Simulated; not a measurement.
# O3B4, r2SCAN: a self-consistent calculation at fixed positions

Program: an electronic-structure code (development build), plane waves with its own PAW datasets. The cell is a known structure type with other elements put in, at an estimated volume. It was generated, and needn't be a real material.

## Input

Lengths are in Å, energies in eV and positions fractional. Keys for the starting density, mixing and convergence are left out.

```yaml
crystal:
  lattice:
    - [0.0, 2.790851, 0.0]
    - [2.719714, 0.0, 0.0]
    - [1.359857, 1.395426, -6.030732]
  atoms:
    - { symbol: O, position: [0.0, 0.0, 0.0] }
    - { symbol: O, position: [0.31247, 0.81247, 0.37506] }
    - { symbol: O, position: [0.68753, 0.18753, 0.62494] }
    - { symbol: B, position: [0.4345, 0.4345, 0.131] }
    - { symbol: B, position: [0.5655, 0.5655, 0.869] }
    - { symbol: B, position: [0.13649, 0.63649, 0.72702] }
    - { symbol: B, position: [0.86351, 0.36351, 0.27298] }
kpoints:
  mp_grid: { grid: [7, 7, 3], shift: [0.5, 0.0, 0.0] }
magnetization:
  spin_polarized: false
scf:
  occupations: { method: fermi_dirac }
  lower_state_search: "off"
hamiltonian:
  pseudopotentials: { kind: paw }
  xc: r2scan
basis:
  ecutwfc: 500
```

## Result

- Free energy: -2314.9396 eV per cell, -330.7057 eV per atom (its zero depends on the PAW datasets)
- Energy extrapolated to zero smearing: -2314.8860 eV per cell
- Valence electrons: 30
- k-points at the start of the run: 74
- Spin: not polarised

Electrons near each atom are the smooth valence density's integral over a sphere (radii in Å: O 0.95, B 1.15). The spheres may overlap, only waves up to 11 Å⁻¹ are summed, and the values aren't ionic charges.

| Atom | Electrons |
|---|---|
| O 1 | 5.60 |
| O 2 | 5.56 |
| O 3 | 5.56 |
| B 4 | 3.52 |
| B 5 | 3.52 |
| B 6 | 2.97 |
| B 7 | 2.97 |

Long-wave Fourier components of the smooth valence density, as its integral over the cell times exp(-iG·r), in electrons:

| h k l | d, Å | Re | Im |
|---|---|---|---|
| 0 0 1 | 6.031 | 0.38 | 0.00 |
| 0 0 2 | 3.015 | 1.74 | 0.00 |
| 1 0 0 | 2.719 | 0.30 | 0.00 |
| 1 0 1 | 2.719 | 0.30 | 0.00 |
| 0 1 0 | 2.653 | 3.45 | 0.00 |
| 0 1 1 | 2.653 | 3.45 | 0.00 |
| 1 0 -1 | 2.293 | 8.50 | 0.00 |
| 1 0 2 | 2.293 | 8.50 | 0.00 |
| 0 1 2 | 2.253 | -2.39 | 0.00 |
| 0 1 -1 | 2.253 | -2.39 | 0.00 |
| 0 0 3 | 2.010 | 6.50 | 0.00 |
| 1 1 1 | 1.948 | -2.59 | 0.00 |
| 1 -1 0 | 1.948 | -2.59 | 0.00 |
| 1 1 0 | 1.853 | 7.03 | 0.00 |

This state isn't known to be the ground state.
